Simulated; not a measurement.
# Li2Te, r2SCAN: a self-consistent calculation at fixed positions

Program: an electronic-structure code (development build), plane waves with its own PAW datasets. The cell is strained, with displaced atoms. It was generated, and needn't be a real material.

## Input

Lengths are in Å, energies in eV and positions fractional. Keys for the starting density, mixing and convergence are left out.

```yaml
crystal:
  lattice:
    - [0.012649, 3.279415, 3.264107]
    - [3.256824, 0.009121, 3.267636]
    - [3.241429, 3.267549, 0.024516]
  atoms:
    - { symbol: Li, position: [0.333624, 0.210586, 0.2147] }
    - { symbol: Li, position: [0.735504, 0.742476, 0.751466] }
    - { symbol: Te, position: [0.865174, 0.098336, 0.005507] }
kpoints:
  mp_grid: { grid: [5, 5, 5], shift: [0.5, 0.0, 0.0] }
magnetization:
  spin_polarized: false
scf:
  occupations: { method: gaussian, width: 0.0113 }
  lower_state_search: "off"
hamiltonian:
  pseudopotentials: { kind: paw }
  xc: r2scan
basis:
  ecutwfc: 500
```

## Result

- Free energy: -7407.0009 eV per cell, -2469.0003 eV per atom (its zero depends on the PAW datasets)
- Energy extrapolated to zero smearing: -7407.0009 eV per cell
- Valence electrons: 22
- k-points at the start of the run: 63
- Spin: not polarised

Electrons near each atom are the smooth valence density's integral over a sphere (radii in Å: Li 1.40, Te 1.40). The spheres may overlap, only waves up to 11 Å⁻¹ are summed, and the values aren't ionic charges.

| Atom | Electrons |
|---|---|
| Li 1 | 3.26 |
| Li 2 | 2.71 |
| Te 3 | 14.39 |

Long-wave Fourier components of the smooth valence density, as the integral over the cell of the density times exp(-iG·r), in electrons:

| h k l | d, Å | Re | Im |
|---|---|---|---|
| 1 1 1 | 3.776 | 11.5 | 2.20 |
| 0 1 0 | 3.763 | 9.59 | -6.51 |
| 1 0 0 | 3.757 | 6.17 | 8.80 |
| 0 0 1 | 3.739 | 11.7 | -0.34 |
| 1 0 1 | 3.269 | 3.27 | 7.85 |
| 1 1 0 | 3.253 | 6.16 | 2.60 |
| 0 1 1 | 3.243 | 4.44 | -7.11 |
| 2 1 1 | 2.313 | 6.41 | 5.60 |
| 1 2 1 | 2.307 | 9.63 | -2.32 |
| 1 -1 0 | 2.303 | 3.44 | 5.94 |
| 1 1 2 | 2.301 | 10.2 | 1.59 |
| 0 1 -1 | 2.299 | 9.11 | -3.76 |
| 1 0 -1 | 2.287 | 7.13 | 4.50 |
| 2 1 2 | 1.974 | 2.21 | 5.02 |

This state isn't known to be the ground state.
